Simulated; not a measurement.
# Ta2S6, r2SCAN: a self-consistent calculation at fixed positions

Program: an electronic-structure code (development build), plane waves with its own PAW datasets. The cell is a known structure type with other elements put in, at an estimated volume. It was generated, and needn't be a real material.

## Input

Lengths are in Å, energies in eV and positions fractional. Keys for the starting density, mixing and convergence are left out.

```yaml
crystal:
  lattice:
    - [2.8471, 4.554332, 0.0]
    - [2.8471, -4.554332, 0.0]
    - [3.861307, 0.0, -5.59729]
  atoms:
    - { symbol: Ta, position: [0.1417, 0.8583, 0.0] }
    - { symbol: Ta, position: [0.8583, 0.1417, 0.0] }
    - { symbol: S, position: [0.672, 0.332, 0.777] }
    - { symbol: S, position: [0.668, 0.328, 0.223] }
    - { symbol: S, position: [0.328, 0.668, 0.223] }
    - { symbol: S, position: [0.332, 0.672, 0.777] }
    - { symbol: S, position: [0.008, 0.008, 0.726] }
    - { symbol: S, position: [0.992, 0.992, 0.274] }
kpoints:
  mp_grid: { grid: [4, 4, 3], shift: [0.5, 0.5, 0.0] }
magnetization:
  spin_polarized: false
scf:
  occupations: { method: fermi_dirac }
  lower_state_search: "off"
hamiltonian:
  pseudopotentials: { kind: paw }
  xc: r2scan
basis:
  ecutwfc: 500
```

## Result

- Free energy: -25324.6035 eV per cell, -3165.5754 eV per atom (its zero depends on the PAW datasets)
- Energy extrapolated to zero smearing: -25324.5140 eV per cell
- Valence electrons: 62
- k-points at the start of the run: 16
- Spin: not polarised

Electrons near each atom are the smooth valence density's integral over a sphere (radii in Å: Ta 1.40, S 1.32). The spheres may overlap, only waves up to 11 Å⁻¹ are summed, and the values aren't ionic charges.

| Atom | Electrons |
|---|---|
| Ta 1 | 12.05 |
| Ta 2 | 12.05 |
| S 3 | 5.49 |
| S 4 | 5.49 |
| S 5 | 5.49 |
| S 6 | 5.49 |
| S 7 | 5.61 |
| S 8 | 5.61 |

Long-wave Fourier components of the smooth valence density, as its integral over the cell times exp(-iG·r), in electrons:

| h k l | d, Å | Re | Im |
|---|---|---|---|
| 0 0 1 | 5.597 | 22.5 | 0.00 |
| 1 0 1 | 4.652 | 9.62 | 0.00 |
| 0 1 1 | 4.652 | 9.62 | 0.00 |
| 1 -1 0 | 4.554 | -4.54 | 0.00 |
| 0 1 0 | 4.168 | 11.4 | 0.00 |
| 1 0 0 | 4.168 | 11.4 | 0.00 |
| 1 -1 1 | 3.533 | -5.38 | 0.00 |
| 1 -1 -1 | 3.533 | -5.38 | 0.00 |
| 1 0 2 | 3.183 | 8.35 | 0.00 |
| 0 1 2 | 3.183 | 8.35 | 0.00 |
| 1 1 1 | 2.801 | 13.7 | 0.00 |
| 0 0 2 | 2.799 | -0.92 | 0.00 |
| 0 1 -1 | 2.744 | 5.94 | 0.00 |
| 1 0 -1 | 2.744 | 5.94 | 0.00 |

This state isn't known to be the ground state.
